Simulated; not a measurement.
# K4Zn4As4, PBE: a self-consistent calculation at fixed positions

Program: an electronic-structure code (development build), plane waves with its own PAW datasets. The cell is a slab in vacuum. It was generated, and needn't be a real material.

## Input

Lengths are in Å, energies in eV and positions fractional. Keys for the starting density, mixing and convergence are left out.

```yaml
crystal:
  lattice:
    - [4.169472, 0.0, 0.0]
    - [-2.137557, 3.56775, 0.0]
    - [0.0, 0.0, 28.189292]
  atoms:
    - { symbol: K, position: [0.979322, 0.965014, 0.228838] }
    - { symbol: K, position: [0.005581, 0.98667, 0.579474] }
    - { symbol: K, position: [0.019744, 0.999408, 0.044648] }
    - { symbol: K, position: [0.046573, 0.011088, 0.4] }
    - { symbol: Zn, position: [0.348861, 0.633115, 0.138422] }
    - { symbol: Zn, position: [0.323142, 0.643058, 0.488562] }
    - { symbol: Zn, position: [0.640275, 0.285539, 0.315817] }
    - { symbol: Zn, position: [0.69896, 0.335505, 0.670083] }
    - { symbol: As, position: [0.38553, 0.661011, 0.308775] }
    - { symbol: As, position: [0.344618, 0.653717, 0.668252] }
    - { symbol: As, position: [0.658452, 0.380823, 0.137447] }
    - { symbol: As, position: [0.720699, 0.407634, 0.490834] }
kpoints:
  mp_grid: { grid: [5, 5, 1], shift: [0.0, 0.0, 0.0] }
magnetization:
  spin_polarized: false
scf:
  occupations: { method: fermi_dirac }
  lower_state_search: "off"
hamiltonian:
  pseudopotentials: { kind: paw }
  xc: pbe
basis:
  ecutwfc: 420
```

## Result

- Free energy: -38854.2367 eV per cell, -3237.8531 eV per atom (its zero depends on the PAW datasets)
- Energy extrapolated to zero smearing: -38854.1888 eV per cell
- Valence electrons: 144
- k-points at the start of the run: 13
- Spin: not polarised

Electrons near each atom are the smooth valence density's integral over a sphere (radii in Å: K 1.40, Zn 1.40, As 1.40). The spheres may overlap, only waves up to 11 Å⁻¹ are summed, and the values aren't ionic charges.

| Atom | Electrons |
|---|---|
| K 1 | 7.88 |
| K 2 | 7.85 |
| K 3 | 7.83 |
| K 4 | 7.86 |
| Zn 5 | 11.62 |
| Zn 6 | 11.53 |
| Zn 7 | 11.49 |
| Zn 8 | 11.38 |
| As 9 | 14.29 |
| As 10 | 14.13 |
| As 11 | 14.39 |
| As 12 | 14.31 |

Long-wave Fourier components of the smooth valence density, as its integral over the cell times exp(-iG·r), in electrons:

| h k l | d, Å | Re | Im |
|---|---|---|---|
| 0 0 1 | 28.189 | -38.0 | -35.8 |
| 0 0 2 | 14.095 | -4.54 | -32.6 |
| 0 0 3 | 9.396 | 6.19 | -7.50 |
| 0 0 4 | 7.047 | -9.80 | 6.09 |
| 0 0 5 | 5.638 | -48.5 | -4.87 |
| 0 0 6 | 4.698 | 52.2 | 26.6 |
| 0 0 7 | 4.027 | 1.82 | -2.85 |
| 1 -1 0 | 3.623 | -6.60 | -0.10 |
| 1 -1 1 | 3.594 | 8.07 | -7.83 |
| 1 -1 -1 | 3.594 | 12.2 | 5.00 |
| 1 0 0 | 3.577 | -18.2 | 2.07 |
| 0 1 0 | 3.568 | -25.5 | 3.53 |
| 1 0 1 | 3.548 | 6.45 | 6.24 |
| 1 0 -1 | 3.548 | 3.92 | -6.95 |

This state isn't known to be the ground state.
